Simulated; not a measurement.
# Sn2O6Li4, r2SCAN: a self-consistent calculation at fixed positions

Program: an electronic-structure code (development build), plane waves with its own PAW datasets. The cell is a known structure type with other elements put in, then strained and with its atoms displaced. It was generated, and needn't be a real material.

## Input

Lengths are in Å, energies in eV and positions fractional. Keys for the starting density, mixing and convergence are left out.

```yaml
crystal:
  lattice:
    - [-0.15402, 5.603001, 0.120183]
    - [5.229158, -2.936861, -0.222714]
    - [0.163501, -0.106194, -5.073212]
  atoms:
    - { symbol: Sn, position: [0.226565, 0.103391, 0.486408] }
    - { symbol: Sn, position: [0.790127, 0.954713, 0.018917] }
    - { symbol: O, position: [0.195179, 0.037069, 0.111253] }
    - { symbol: O, position: [0.89547, 0.033882, 0.644028] }
    - { symbol: Li, position: [0.555293, 0.383843, 0.958357] }
    - { symbol: Li, position: [0.515304, 0.682761, 0.502748] }
    - { symbol: Li, position: [0.1794, 0.675461, 0.043423] }
    - { symbol: Li, position: [0.844863, 0.358069, 0.475634] }
    - { symbol: O, position: [0.504949, 0.324944, 0.602308] }
    - { symbol: O, position: [0.494173, 0.674584, 0.041742] }
    - { symbol: O, position: [0.170964, 0.719895, 0.607321] }
    - { symbol: O, position: [0.818565, 0.295837, 0.074091] }
kpoints:
  mp_grid: { grid: [4, 4, 4], shift: [0.5, 0.0, 0.0] }
magnetization:
  spin_polarized: false
scf:
  occupations: { method: cold, width: 0.1025 }
  lower_state_search: "off"
hamiltonian:
  pseudopotentials: { kind: paw }
  xc: r2scan
basis:
  ecutwfc: 500
```

## Result

- Free energy: -16309.5408 eV per cell, -1359.1284 eV per atom (its zero depends on the PAW datasets)
- Energy extrapolated to zero smearing: -16309.5408 eV per cell
- Valence electrons: 76
- k-points at the start of the run: 32
- Spin: not polarised

Electrons near each atom are the smooth valence density's integral over a sphere (radii in Å: Sn 1.40, O 0.95, Li 1.40). The spheres may overlap, only waves up to 11 Å⁻¹ are summed, and the values aren't ionic charges.

| Atom | Electrons |
|---|---|
| Sn 1 | 14.02 |
| Sn 2 | 13.49 |
| O 3 | 5.73 |
| O 4 | 5.85 |
| Li 5 | 3.77 |
| Li 6 | 2.82 |
| Li 7 | 3.45 |
| Li 8 | 3.16 |
| O 9 | 6.12 |
| O 10 | 5.97 |
| O 11 | 5.58 |
| O 12 | 5.68 |

Long-wave Fourier components of the smooth valence density, as the integral over the cell of the density times exp(-iG·r), in electrons:

| h k l | d, Å | Re | Im |
|---|---|---|---|
| 0 1 0 | 5.139 | 17.1 | -5.08 |
| 0 0 1 | 5.062 | 2.15 | 1.24 |
| 1 -1 0 | 5.024 | 11.2 | 0.20 |
| 1 0 0 | 4.810 | 2.25 | -1.16 |
| 0 1 1 | 3.724 | 0.01 | 6.04 |
| 1 -1 -1 | 3.690 | -2.50 | 14.8 |
| 0 1 -1 | 3.499 | 1.87 | 9.15 |
| 1 0 -1 | 3.496 | -0.34 | 16.7 |
| 1 0 1 | 3.478 | -2.06 | 15.8 |
| 1 -1 1 | 3.454 | -1.76 | 15.8 |
| 1 -2 0 | 2.991 | 28.8 | 6.05 |
| 1 1 0 | 2.857 | 15.7 | -2.95 |
| 2 -1 0 | 2.797 | -24.2 | -0.09 |
| 1 -2 -1 | 2.665 | 11.3 | -4.15 |

This state isn't known to be the ground state.
